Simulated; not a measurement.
# NiO2K, PBE0: a self-consistent calculation at fixed positions

Program: an electronic-structure code (development build), plane waves with its own PAW datasets. The system is an isolated atom, molecule or cluster in a periodic box.

## Input

Lengths are in Å, energies in eV and positions fractional. Keys for the starting density, mixing and convergence are left out.

```yaml
crystal:
  lattice:
    - [18.196386, 0.0, 0.0]
    - [0.0, 18.196386, 0.0]
    - [0.0, 0.0, 18.196386]
  atoms:
    - { symbol: Ni, position: [0.5, 0.5, 0.5], spin: 2 }
    - { symbol: O, position: [0.5, 0.5, 0.592509824] }
    - { symbol: O, position: [0.5, 0.5, 0.407490176] }
    - { symbol: K, position: [0.5, 0.5, 0.258798586] }
kpoints:
  mp_grid: { grid: [1, 1, 1], shift: [0, 0, 0] }
magnetization:
  spin_polarized: true
scf:
  occupations: { method: fermi_dirac, width: 0.0251 }
hamiltonian:
  pseudopotentials: { kind: paw }
  xc: pbe0
basis:
  ecutwfc: 420
```

## Result

- Free energy: -8506.8932 eV per cell, -2126.7233 eV per atom (its zero depends on the PAW datasets)
- Energy extrapolated to zero smearing: -8506.8932 eV per cell
- Valence electrons: 39
- k-points at the start of the run: 1
- Spin: collinear
- Total spin moment of the cell: about 3.0 μB

Electrons near each atom are the smooth valence density's integral over a sphere (radii in Å: Ni 1.38, O 0.95, K 1.40). The spheres may overlap, only waves up to 11 Å⁻¹ are summed, and the values aren't ionic charges. The spin moments are the program's own, from other spheres that don't overlap.

| Atom | Electrons | Spin moment, μB |
|---|---|---|
| Ni 1 | 18.48 | 1.51 |
| O 2 | 5.54 | 0.62 |
| O 3 | 5.64 | 0.32 |
| K 4 | 7.77 | 0.00 |

Long-wave Fourier components of the smooth valence density, as its integral over the cell times exp(-iG·r), in electrons:

| h k l | d, Å | Re | Im |
|---|---|---|---|
| 0 0 1 | 18.196 | -28.8 | -8.15 |
| 0 1 0 | 18.196 | -38.6 | 0.00 |
| 1 0 0 | 18.196 | -38.6 | 0.00 |
| 0 1 1 | 12.867 | 28.5 | 8.04 |
| 0 1 -1 | 12.867 | 28.5 | -8.04 |
| 1 0 1 | 12.867 | 28.5 | 8.04 |
| 1 0 -1 | 12.867 | 28.5 | -8.04 |
| 1 1 0 | 12.867 | 38.2 | 0.00 |
| 1 -1 0 | 12.867 | 38.2 | 0.00 |
| 1 1 1 | 10.506 | -28.2 | -7.93 |
| 1 1 -1 | 10.506 | -28.2 | 7.93 |
| 1 -1 1 | 10.506 | -28.2 | -7.93 |
| 1 -1 -1 | 10.506 | -28.2 | 7.93 |
| 0 0 2 | 9.098 | 14.2 | 1.09 |

This state isn't known to be the ground state.
